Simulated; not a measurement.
# NiRh2Se4, PBE +U with spin-orbit coupling: a self-consistent calculation at fixed positions

Program: an electronic-structure code (development build), plane waves with its own PAW datasets. The cell matches entry 1008058 of the Crystallography Open Database, at 1.045 times its volume per atom.

## Input

Lengths are in Å, energies in eV and positions fractional. Keys for the starting density, mixing and convergence are left out.

```yaml
crystal:
  lattice:
    - [0.0, 3.703022, 0.0]
    - [6.374929, 0.0, 0.0]
    - [-2.972413, 1.851511, -5.497919]
  atoms:
    - { symbol: Ni, position: [0.0, 0.0, 0.0], spin: 2, spin_axis: [-0.34003, 0.93442, -0.10605] }
    - { symbol: Rh, position: [0.266, 0.712, 0.468], spin: 1, spin_axis: [-0.34003, 0.93442, -0.10605] }
    - { symbol: Rh, position: [0.734, 0.288, 0.532], spin: 1, spin_axis: [-0.34003, 0.93442, -0.10605] }
    - { symbol: Se, position: [0.366, 0.981, 0.268] }
    - { symbol: Se, position: [0.634, 0.019, 0.732] }
    - { symbol: Se, position: [0.882, 0.455, 0.236] }
    - { symbol: Se, position: [0.118, 0.545, 0.764] }
kpoints:
  mp_grid: { grid: [5, 3, 4], shift: [0.5, 0.5, 0.5] }
magnetization:
  noncollinear: true
  spin_orbit: true
scf:
  occupations: { method: fermi_dirac, width: 0.032 }
hamiltonian:
  pseudopotentials: { kind: paw_fr }
  xc: pbe
  hubbard:
    projectors: all-electron-ortho-atomic
    sites: [{ species: Ni, l: d, u_eff: 5.71 }]
basis:
  ecutwfc: 420
```

## Result

- Free energy: -40526.6779 eV per cell, -5789.5254 eV per atom (its zero depends on the PAW datasets)
- Energy extrapolated to zero smearing: -40526.6728 eV per cell
- Valence electrons: 116
- k-points at the start of the run: 30
- Spin: spinor wavefunctions
- Total spin moment of the cell: about (-0.1, 0.8, -0.3) μB

Electrons near each atom are the smooth valence density's integral over a sphere (radii in Å: Ni 1.38, Rh 1.40, Se 1.40). The spheres may overlap, only waves up to 11 Å⁻¹ are summed, and the values aren't ionic charges. The spin moments are the program's own, under a smooth weight round each atom that overlaps its neighbours', so an atom can show some of a neighbour's spin and they needn't add up to the total.

| Atom | Electrons | Spin moment (x, y, z), μB |
|---|---|---|
| Ni 1 | 17.58 | -0.12, 0.80, -0.31 |
| Rh 2 | 16.35 | 0.00, 0.00, 0.00 |
| Rh 3 | 16.35 | 0.00, 0.00, 0.00 |
| Se 4 | 15.07 | 0.00, -0.01, 0.01 |
| Se 5 | 15.07 | 0.00, -0.01, 0.01 |
| Se 6 | 15.12 | 0.00, 0.01, 0.00 |
| Se 7 | 15.12 | 0.00, 0.01, 0.00 |

Eigenvalues of the Hubbard occupation matrices (spin and orbital together):

- Ni 1 3d: 0.15 0.85 0.93 0.97 0.97 0.98 0.98 0.98 0.98 0.99

Long-wave Fourier components of the smooth valence density, as its integral over the cell times exp(-iG·r), in electrons:

| h k l | d, Å | Re | Im |
|---|---|---|---|
| 0 1 0 | 5.608 | 10.4 | 0.00 |
| 0 0 1 | 5.498 | -13.0 | 0.00 |
| 0 1 -1 | 5.421 | 16.4 | 0.00 |
| 1 0 0 | 3.509 | 13.8 | 0.00 |
| 1 0 1 | 3.509 | 13.8 | 0.00 |
| 0 1 1 | 3.232 | 15.7 | 0.00 |
| 1 1 0 | 3.201 | 11.7 | 0.00 |
| 1 -1 1 | 3.201 | 11.7 | 0.00 |
| 0 2 -1 | 3.185 | 17.4 | 0.00 |
| 0 1 -2 | 3.125 | 18.6 | 0.00 |
| 0 2 0 | 2.804 | 32.9 | 0.00 |
| 1 1 1 | 2.791 | -39.7 | 0.00 |
| 1 -1 0 | 2.791 | -39.7 | 0.00 |
| 0 0 2 | 2.749 | -8.77 | 0.00 |

This state isn't known to be the ground state.
